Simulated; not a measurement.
# S8Au4Cu4, r2SCAN: a self-consistent calculation at fixed positions

Program: an electronic-structure code (development build), plane waves with its own PAW datasets. The cell is a known structure type with other elements put in, at an estimated volume. It was generated, and needn't be a real material.

## Input

Lengths are in Å, energies in eV and positions fractional. Keys for the starting density, mixing and convergence are left out.

```yaml
crystal:
  lattice:
    - [12.754912, 0.0, 0.0]
    - [0.0, 3.79274, 0.0]
    - [0.0, 0.0, 6.053991]
  atoms:
    - { symbol: S, position: [0.4614, 0.25, 0.7631] }
    - { symbol: S, position: [0.0386, 0.75, 0.2631] }
    - { symbol: S, position: [0.9614, 0.25, 0.7369] }
    - { symbol: S, position: [0.5386, 0.75, 0.2369] }
    - { symbol: S, position: [0.2904, 0.25, 0.2282] }
    - { symbol: S, position: [0.2096, 0.75, 0.7282] }
    - { symbol: S, position: [0.7904, 0.25, 0.2718] }
    - { symbol: S, position: [0.7096, 0.75, 0.7718] }
    - { symbol: Au, position: [0.13486, 0.25, 0.49455] }
    - { symbol: Au, position: [0.36514, 0.75, 0.99455] }
    - { symbol: Au, position: [0.63486, 0.25, 0.00545] }
    - { symbol: Au, position: [0.86514, 0.75, 0.50545] }
    - { symbol: Cu, position: [0.4443, 0.25, 0.3944] }
    - { symbol: Cu, position: [0.0557, 0.75, 0.8944] }
    - { symbol: Cu, position: [0.9443, 0.25, 0.1056] }
    - { symbol: Cu, position: [0.5557, 0.75, 0.6056] }
kpoints:
  mp_grid: { grid: [2, 5, 3], shift: [0.5, 0.0, 0.0] }
magnetization:
  spin_polarized: false
scf:
  occupations: { method: fermi_dirac }
  lower_state_search: "off"
hamiltonian:
  pseudopotentials: { kind: paw }
  xc: r2scan
basis:
  ecutwfc: 500
```

## Result

- Free energy: -86424.9348 eV per cell, -5401.5584 eV per atom (its zero depends on the PAW datasets)
- Energy extrapolated to zero smearing: -86424.7875 eV per cell
- Valence electrons: 200
- k-points at the start of the run: 6
- Spin: not polarised

Electrons near each atom are the smooth valence density's integral over a sphere (radii in Å: S 1.32, Au 1.40, Cu 1.40). The spheres may overlap, only waves up to 11 Å⁻¹ are summed, and the values aren't ionic charges.

| Atom | Electrons |
|---|---|
| S 1 | 5.40 |
| S 2 | 5.40 |
| S 3 | 5.40 |
| S 4 | 5.40 |
| S 5 | 5.31 |
| S 6 | 5.31 |
| S 7 | 5.31 |
| S 8 | 5.31 |
| Au 9 | 17.79 |
| Au 10 | 17.79 |
| Au 11 | 17.79 |
| Au 12 | 17.79 |
| Cu 13 | 18.81 |
| Cu 14 | 18.81 |
| Cu 15 | 18.81 |
| Cu 16 | 18.81 |

Long-wave Fourier components of the smooth valence density, as its integral over the cell times exp(-iG·r), in electrons:

| h k l | d, Å | Re | Im |
|---|---|---|---|
| 2 0 0 | 6.378 | 46.0 | 0.00 |
| 1 0 1 | 5.469 | 6.40 | 0.00 |
| 1 0 -1 | 5.469 | 6.40 | 0.00 |
| 2 0 1 | 4.391 | 24.5 | 0.00 |
| 2 0 -1 | 4.391 | -24.5 | 0.00 |
| 3 0 1 | 3.479 | 67.6 | 0.00 |
| 3 0 -1 | 3.479 | 67.6 | 0.00 |
| 2 1 0 | 3.260 | 0.43 | 0.00 |
| 2 -1 0 | 3.260 | -0.43 | 0.00 |
| 0 1 1 | 3.214 | -38.4 | 0.00 |
| 0 1 -1 | 3.214 | 38.4 | 0.00 |
| 4 0 0 | 3.189 | -25.1 | 0.00 |
| 1 1 1 | 3.117 | 50.5 | 0.00 |
| 1 1 -1 | 3.117 | 50.5 | 0.00 |

This state isn't known to be the ground state.
